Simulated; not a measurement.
# F6Br2, PBE: a self-consistent calculation at fixed positions

Program: an electronic-structure code (development build), plane waves with its own PAW datasets. The cell is a slab in vacuum. It was generated, and needn't be a real material.

## Input

Lengths are in Å, energies in eV and positions fractional. Keys for the starting density, mixing and convergence are left out.

```yaml
crystal:
  lattice:
    - [4.507469, 0.0, 0.0]
    - [0.246956, -7.076765, 0.0]
    - [0.0, 0.0, 14.862329]
  atoms:
    - { symbol: F, position: [0.914758, 0.011502, 0.254066] }
    - { symbol: F, position: [0.859633, 0.523558, 0.030288] }
    - { symbol: F, position: [0.427238, 0.770079, 0.133122] }
    - { symbol: F, position: [0.331687, 0.258395, 0.156037] }
    - { symbol: F, position: [0.090181, 0.657762, 0.219286] }
    - { symbol: F, position: [0.72669, 0.192168, 0.066825] }
    - { symbol: Br, position: [0.206645, 0.951266, 0.209679] }
    - { symbol: Br, position: [0.594419, 0.410602, 0.097745] }
kpoints:
  mp_grid: { grid: [4, 3, 1], shift: [0.0, 0.0, 0.0] }
magnetization:
  spin_polarized: false
scf:
  occupations: { method: fermi_dirac }
  lower_state_search: "off"
hamiltonian:
  pseudopotentials: { kind: paw }
  xc: pbe
basis:
  ecutwfc: 420
```

## Result

- Free energy: -10403.6646 eV per cell, -1300.4581 eV per atom (its zero depends on the PAW datasets)
- Energy extrapolated to zero smearing: -10403.6622 eV per cell
- Valence electrons: 56
- k-points at the start of the run: 7
- Spin: not polarised

Electrons near each atom are the smooth valence density's integral over a sphere (radii in Å: F 0.96, Br 1.40). The spheres may overlap, only waves up to 11 Å⁻¹ are summed, and the values aren't ionic charges.

| Atom | Electrons |
|---|---|
| F 1 | 6.91 |
| F 2 | 6.69 |
| F 3 | 6.63 |
| F 4 | 6.71 |
| F 5 | 6.53 |
| F 6 | 6.72 |
| Br 7 | 7.51 |
| Br 8 | 7.19 |

Long-wave Fourier components of the smooth valence density, as its integral over the cell times exp(-iG·r), in electrons:

| h k l | d, Å | Re | Im |
|---|---|---|---|
| 0 0 1 | 14.862 | 30.0 | -39.0 |
| 0 0 2 | 7.431 | -8.53 | -30.9 |
| 0 1 0 | 7.077 | -0.33 | -1.26 |
| 0 1 1 | 6.389 | -5.12 | -10.0 |
| 0 1 -1 | 6.389 | -9.29 | 0.53 |
| 0 1 2 | 5.125 | -15.9 | -4.63 |
| 0 1 -2 | 5.125 | -9.32 | -11.3 |
| 0 0 3 | 4.954 | -11.6 | -4.00 |
| 1 0 0 | 4.505 | 2.58 | 0.72 |
| 1 0 1 | 4.311 | -9.86 | 2.30 |
| 1 0 -1 | 4.311 | 1.87 | 8.70 |
| 0 1 3 | 4.059 | -13.3 | 6.80 |
| 0 1 -3 | 4.059 | 5.10 | -12.7 |
| 1 1 0 | 3.862 | 8.44 | 1.82 |

This state isn't known to be the ground state.
